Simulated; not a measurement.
# O8Be6Sr2, a composed functional: a self-consistent calculation at fixed positions

Program: an electronic-structure code (development build), plane waves with its own PAW datasets. The cell is a crystal's, with a point defect. It was generated, and needn't be a real material. It carries a charge of +2 e.

## Input

Lengths are in Å, energies in eV and positions fractional. Keys for the starting density, mixing and convergence are left out.

```yaml
crystal:
  lattice:
    - [4.764322, 0.049437, 0.021116]
    - [-2.339347, 3.984253, -0.147993]
    - [0.041027, -0.30834, 8.839784]
  atoms:
    - { symbol: O, position: [0.660058, 0.333023, 0.245199] }
    - { symbol: O, position: [0.313465, 0.653582, 0.761086] }
    - { symbol: Be, position: [0.00075, 0.997038, 0.998531] }
    - { symbol: Be, position: [0.007934, 0.998195, 0.495687] }
    - { symbol: O, position: [0.676469, 0.006229, 0.998069] }
    - { symbol: O, position: [0.327849, 0.336552, 0.495511] }
    - { symbol: O, position: [0.998891, 0.661774, 0.998963] }
    - { symbol: O, position: [0.647537, 0.013795, 0.497351] }
    - { symbol: O, position: [0.331248, 0.333653, 0.991189] }
    - { symbol: Be, position: [0.992022, 0.666806, 0.502597] }
    - { symbol: Sr, position: [0.321326, 0.671292, 0.251134] }
    - { symbol: Sr, position: [0.655204, 0.332415, 0.743431] }
    - { symbol: O, position: [0.328966, 0.656958, 0.57518] }
    - { symbol: Be, position: [0.330699, 0.666083, 0.929507] }
    - { symbol: Be, position: [0.665483, 0.337918, 0.081876] }
    - { symbol: Be, position: [0.658062, 0.31348, 0.431925] }
kpoints:
  mp_grid: { grid: [4, 5, 2], shift: [0.5, 0.5, 0.0] }
magnetization:
  spin_polarized: false
scf:
  occupations: { method: fermi_dirac, width: 0.115 }
  lower_state_search: "off"
hamiltonian:
  pseudopotentials: { kind: paw }
  xc: { exchange: r2scan, correlation: pbesol }
total_charge: 2
basis:
  ecutwfc: 500
```

## Result

- Free energy: -12263.8724 eV per cell, -766.4920 eV per atom (its zero depends on the PAW datasets)
- Energy extrapolated to zero smearing: -12263.8169 eV per cell
- Valence electrons: 78
- k-points at the start of the run: 20
- Spin: not polarised

Electrons near each atom are the smooth valence density's integral over a sphere (radii in Å: O 0.95, Be 1.31, Sr 1.40). The spheres may overlap, only waves up to 11 Å⁻¹ are summed, and the values aren't ionic charges.

| Atom | Electrons |
|---|---|
| O 1 | 5.80 |
| O 2 | 5.64 |
| Be 3 | 4.44 |
| Be 4 | 3.34 |
| O 5 | 5.82 |
| O 6 | 5.73 |
| O 7 | 5.84 |
| O 8 | 5.75 |
| O 9 | 5.82 |
| Be 10 | 2.56 |
| Sr 11 | 7.98 |
| Sr 12 | 7.98 |
| O 13 | 5.50 |
| Be 14 | 4.56 |
| Be 15 | 4.43 |
| Be 16 | 4.18 |

Long-wave Fourier components of the smooth valence density, as the integral over the cell of the density times exp(-iG·r), in electrons:

| h k l | d, Å | Re | Im |
|---|---|---|---|
| 0 0 1 | 8.824 | 0.94 | 1.88 |
| 0 0 2 | 4.412 | 11.0 | -2.00 |
| 1 0 0 | 4.132 | -17.3 | -4.30 |
| 1 -1 0 | 4.055 | -12.3 | 5.86 |
| 0 1 0 | 4.001 | -11.8 | -1.24 |
| 1 0 -1 | 3.782 | 4.60 | 3.79 |
| 1 -1 1 | 3.747 | -1.35 | -5.71 |
| 0 1 -1 | 3.743 | 0.46 | 2.65 |
| 1 0 1 | 3.704 | 8.26 | 2.24 |
| 1 -1 -1 | 3.625 | 1.92 | -5.41 |
| 0 1 1 | 3.553 | -1.67 | -0.37 |
| 0 1 -2 | 3.071 | 8.76 | -3.30 |
| 1 0 -2 | 3.057 | 5.57 | -2.56 |
| 1 -1 2 | 3.053 | 11.4 | 7.71 |

This state isn't known to be the ground state.
